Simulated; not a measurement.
# Ti2N2Br2, a composed functional: a self-consistent calculation at fixed positions

Program: an electronic-structure code (development build), plane waves with its own PAW datasets. The cell matches entry 1537489 of the Crystallography Open Database, at 1.023 times its volume per atom.

## Input

Lengths are in Å, energies in eV and positions fractional. Keys for the starting density, mixing and convergence are left out.

```yaml
crystal:
  lattice:
    - [3.957276, 0.0, 0.0]
    - [0.0, 3.37482, 0.0]
    - [0.0, 0.0, 8.396238]
  atoms:
    - { symbol: Ti, position: [0.0, 0.5, 0.08], spin: 1.0 }
    - { symbol: Ti, position: [0.5, 0.0, 0.92], spin: 1.0 }
    - { symbol: "N", position: [0.0, 0.0, 0.95] }
    - { symbol: "N", position: [0.5, 0.5, 0.05] }
    - { symbol: Br, position: [0.0, 0.0, 0.33] }
    - { symbol: Br, position: [0.5, 0.5, 0.67] }
kpoints:
  mp_grid: { grid: [3, 3, 1], shift: [0, 0, 0] }
magnetization:
  spin_polarized: true
scf:
  occupations: { method: fermi_dirac }
hamiltonian:
  pseudopotentials: { kind: paw }
  xc:
    exchange: pbe
    correlation: pbe
    exx: [{ coeff: 0.351, omega: 0.726 }, { coeff: 0.084 }]
basis:
  ecutwfc: 420
```

## Result

The hybrid ran on the mesh above. Its free energy and density were then corrected to a 5×5×2 mesh, by adding the change that a PBE run showed between the two meshes.

- Free energy: -11345.6339 eV per cell, -1890.9390 eV per atom (its zero depends on the PAW datasets)
- Valence electrons: 48
- k-points at the start of the run: 4
- Spin: collinear, with every site's spin moment under 0.01 μB

Electrons near each atom are the smooth valence density's integral over a sphere (radii in Å: Ti 1.40, N 1.02, Br 1.40). The spheres may overlap, only waves up to 11 Å⁻¹ are summed, and the values aren't ionic charges.

| Atom | Electrons |
|---|---|
| Ti 1 | 11.47 |
| Ti 2 | 11.47 |
| N 3 | 5.05 |
| N 4 | 5.05 |
| Br 5 | 6.08 |
| Br 6 | 6.08 |

Long-wave Fourier components of the smooth valence density, as its integral over the cell times exp(-iG·r), in electrons:

| h k l | d, Å | Re | Im |
|---|---|---|---|
| 0 0 1 | 8.396 | 22.3 | 0.00 |
| 0 0 2 | 4.198 | 11.4 | 0.00 |
| 1 0 1 | 3.580 | 0.00 | -11.8 |
| 1 0 -1 | 3.580 | 0.00 | 11.8 |
| 0 1 1 | 3.131 | 0.00 | 3.82 |
| 0 1 -1 | 3.131 | 0.00 | -3.82 |
| 1 0 2 | 2.880 | 0.00 | -3.38 |
| 1 0 -2 | 2.880 | 0.00 | 3.38 |
| 0 0 3 | 2.799 | 9.86 | 0.00 |
| 0 1 2 | 2.630 | 0.00 | 17.9 |
| 0 1 -2 | 2.630 | 0.00 | -17.9 |
| 1 1 0 | 2.568 | -2.41 | 0.00 |
| 1 -1 0 | 2.568 | -2.41 | 0.00 |
| 1 1 1 | 2.456 | -6.66 | 0.00 |

This state isn't known to be the ground state.
